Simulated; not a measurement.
# Se4BeNb2, PBE: a self-consistent calculation at fixed positions

Program: an electronic-structure code (development build), plane waves with its own PAW datasets. The cell is a known structure type with other elements put in, at an estimated volume. It was generated, and needn't be a real material.

## Input

Lengths are in Å, energies in eV and positions fractional. Keys for the starting density, mixing and convergence are left out.

```yaml
crystal:
  lattice:
    - [0.0, 3.46819, 0.0]
    - [3.959605, -1.734095, 5.474519]
    - [3.02958, 0.0, -5.474519]
  atoms:
    - { symbol: Se, position: [0.6353, 0.2706, 0.9746] }
    - { symbol: Se, position: [0.3647, 0.7294, 0.0254] }
    - { symbol: Be, position: [0.0, 0.0, 0.0] }
    - { symbol: Se, position: [0.899, 0.798, 0.554] }
    - { symbol: Se, position: [0.101, 0.202, 0.446] }
    - { symbol: Nb, position: [0.2575, 0.515, 0.32], spin: 1, spin_axis: [0.46545, 0.62465, 0.62703] }
    - { symbol: Nb, position: [0.7425, 0.485, 0.68], spin: 1, spin_axis: [-0.99805, 0.01649, 0.06016] }
kpoints:
  mp_grid: { grid: [5, 3, 3], shift: [0.0, 0.0, 0.0] }
magnetization:
  noncollinear: true
  spin_orbit: false
scf:
  occupations: { method: fermi_dirac }
hamiltonian:
  pseudopotentials: { kind: paw }
  xc: pbe
basis:
  ecutwfc: 420
```

## Result

- Free energy: -31078.4717 eV per cell, -4439.7817 eV per atom (its zero depends on the PAW datasets)
- Energy extrapolated to zero smearing: -31078.4320 eV per cell
- Valence electrons: 92
- k-points at the start of the run: 23
- Spin: spinor wavefunctions, with every site's spin moment under 0.01 μB

Electrons near each atom are the smooth valence density's integral over a sphere (radii in Å: Se 1.40, Be 1.31, Nb 1.40). The spheres may overlap, only waves up to 11 Å⁻¹ are summed, and the values aren't ionic charges.

| Atom | Electrons |
|---|---|
| Se 1 | 15.11 |
| Se 2 | 15.11 |
| Be 3 | 1.52 |
| Se 4 | 15.26 |
| Se 5 | 15.26 |
| Nb 6 | 11.48 |
| Nb 7 | 11.48 |

Long-wave Fourier components of the smooth valence density, as its integral over the cell times exp(-iG·r), in electrons:

| h k l | d, Å | Re | Im |
|---|---|---|---|
| 0 1 0 | 6.115 | -15.4 | 0.00 |
| 0 0 1 | 5.663 | -6.49 | 0.00 |
| 0 1 -1 | 5.474 | 1.46 | 0.00 |
| 0 1 1 | 3.482 | -4.75 | 0.00 |
| 0 2 -1 | 3.351 | -2.10 | 0.00 |
| 1 0 0 | 3.337 | 3.19 | 0.00 |
| 1 -1 0 | 3.337 | 3.19 | 0.00 |
| 0 1 -2 | 3.126 | -7.55 | 0.00 |
| 0 2 0 | 3.058 | -25.5 | 0.00 |
| 1 0 -1 | 3.033 | -10.9 | 0.00 |
| 1 -1 1 | 3.033 | -10.9 | 0.00 |
| 0 0 2 | 2.832 | 28.6 | 0.00 |
| 1 0 1 | 2.739 | -45.7 | 0.00 |
| 1 -1 -1 | 2.739 | -45.7 | 0.00 |

This state isn't known to be the ground state.
